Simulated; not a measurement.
# Se4In2Cd, PBE: a self-consistent calculation at fixed positions

Program: an electronic-structure code (development build), plane waves with its own PAW datasets. The cell is a known structure type with other elements put in, then strained and with its atoms displaced. It was generated, and needn't be a real material.

## Input

Lengths are in Å, energies in eV and positions fractional. Keys for the starting density, mixing and convergence are left out.

```yaml
crystal:
  lattice:
    - [0.004947, 6.076394, -0.044987]
    - [6.343757, 0.004947, -0.085332]
    - [3.253641, 3.082472, -5.806039]
  atoms:
    - { symbol: Se, position: [0.398282, 0.353674, 0.755027] }
    - { symbol: Se, position: [0.579028, 0.163638, 0.271558] }
    - { symbol: Se, position: [0.84528, 0.870551, 0.745814] }
    - { symbol: Se, position: [0.110529, 0.619709, 0.272442] }
    - { symbol: In, position: [0.75184, 0.265717, 0.492113] }
    - { symbol: In, position: [0.516239, 0.501327, 0.983602] }
    - { symbol: Cd, position: [0.023327, 0.02209, 0.970462] }
kpoints:
  mp_grid: { grid: [4, 4, 3], shift: [0.0, 0.0, 0.0] }
magnetization:
  spin_polarized: false
scf:
  occupations: { method: fermi_dirac }
  lower_state_search: "off"
hamiltonian:
  pseudopotentials: { kind: paw }
  xc: pbe
basis:
  ecutwfc: 420
```

## Result

- Free energy: -41329.2797 eV per cell, -5904.1828 eV per atom (its zero depends on the PAW datasets)
- Energy extrapolated to zero smearing: -41329.2790 eV per cell
- Valence electrons: 110
- k-points at the start of the run: 26
- Spin: not polarised

Electrons near each atom are the smooth valence density's integral over a sphere (radii in Å: Se 1.40, In 1.40, Cd 1.40). The spheres may overlap, only waves up to 11 Å⁻¹ are summed, and the values aren't ionic charges.

| Atom | Electrons |
|---|---|
| Se 1 | 15.17 |
| Se 2 | 15.08 |
| Se 3 | 15.09 |
| Se 4 | 15.00 |
| In 5 | 11.63 |
| In 6 | 11.59 |
| Cd 7 | 18.67 |

Long-wave Fourier components of the smooth valence density, as its integral over the cell times exp(-iG·r), in electrons:

| h k l | d, Å | Re | Im |
|---|---|---|---|
| 0 0 1 | 5.739 | 13.3 | 4.00 |
| 0 1 1 | 5.616 | 5.80 | 14.3 |
| 0 1 0 | 5.488 | 3.65 | -16.2 |
| 1 0 1 | 5.403 | 1.23 | -11.8 |
| 1 0 0 | 5.338 | 1.82 | 9.94 |
| 1 1 1 | 4.390 | 16.3 | -5.08 |
| 1 -1 0 | 4.385 | 17.2 | -10.9 |
| 1 1 2 | 3.538 | 29.5 | -45.3 |
| 1 -1 -1 | 3.498 | 39.5 | -48.6 |
| 1 -1 1 | 3.470 | 29.0 | 49.6 |
| 1 1 0 | 3.438 | 26.2 | 41.1 |
| 0 1 2 | 3.316 | 8.88 | -5.15 |
| 1 0 2 | 3.259 | 10.6 | 8.16 |
| 0 1 -1 | 3.237 | 7.81 | 0.53 |

This state isn't known to be the ground state.
